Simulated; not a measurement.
# Ga2N2, PBE: a self-consistent calculation at fixed positions

Program: an electronic-structure code (development build), plane waves with its own PAW datasets. The cell is strained, with displaced atoms. It was generated, and needn't be a real material.

## Input

Lengths are in Å, energies in eV and positions fractional. Keys for the starting density, mixing and convergence are left out.

```yaml
crystal:
  lattice:
    - [1.580393, 2.702113, -0.081954]
    - [-1.726001, 2.78618, 0.097878]
    - [-0.292524, 0.014955, 5.203736]
  atoms:
    - { symbol: Ga, position: [0.680941, 0.674186, 0.010312] }
    - { symbol: Ga, position: [0.32865, 0.321362, 0.49811] }
    - { symbol: "N", position: [0.662562, 0.669274, 0.368585] }
    - { symbol: "N", position: [0.3502, 0.325036, 0.87045] }
kpoints:
  mp_grid: { grid: [6, 6, 4], shift: [0.0, 0.5, 0.5] }
magnetization:
  spin_polarized: false
scf:
  occupations: { method: cold, width: 0.269 }
  lower_state_search: "off"
hamiltonian:
  pseudopotentials: { kind: paw }
  xc: pbe
basis:
  ecutwfc: 420
```

## Result

- Free energy: -8335.4631 eV per cell, -2083.8658 eV per atom (its zero depends on the PAW datasets)
- Energy extrapolated to zero smearing: -8335.4631 eV per cell
- Valence electrons: 36
- k-points at the start of the run: 72
- Spin: not polarised

Electrons near each atom are the smooth valence density's integral over a sphere (radii in Å: Ga 1.40, N 1.02). The spheres may overlap, only waves up to 11 Å⁻¹ are summed, and the values aren't ionic charges.

| Atom | Electrons |
|---|---|
| Ga 1 | 12.84 |
| Ga 2 | 12.81 |
| N 3 | 5.02 |
| N 4 | 4.94 |

Long-wave Fourier components of the smooth valence density, as its integral over the cell times exp(-iG·r), in electrons:

| h k l | d, Å | Re | Im |
|---|---|---|---|
| 0 0 1 | 5.180 | 0.03 | -0.87 |
| 0 1 0 | 2.886 | -11.1 | -0.17 |
| 1 0 0 | 2.758 | -11.4 | 0.41 |
| 1 1 0 | 2.741 | -13.4 | 0.22 |
| 0 1 1 | 2.632 | 4.29 | 11.6 |
| 0 0 2 | 2.590 | 16.1 | 5.24 |
| 1 0 -1 | 2.532 | -3.71 | 11.1 |
| 1 1 1 | 2.425 | -4.08 | -8.92 |
| 0 1 -1 | 2.423 | -4.13 | 10.5 |
| 1 1 -1 | 2.421 | 3.81 | -9.86 |
| 1 0 1 | 2.347 | 3.93 | 11.1 |
| 0 1 2 | 2.028 | -5.14 | -1.84 |
| 1 0 -2 | 1.981 | -6.89 | 2.01 |
| 1 1 2 | 1.884 | -8.72 | -1.04 |

This state isn't known to be the ground state.
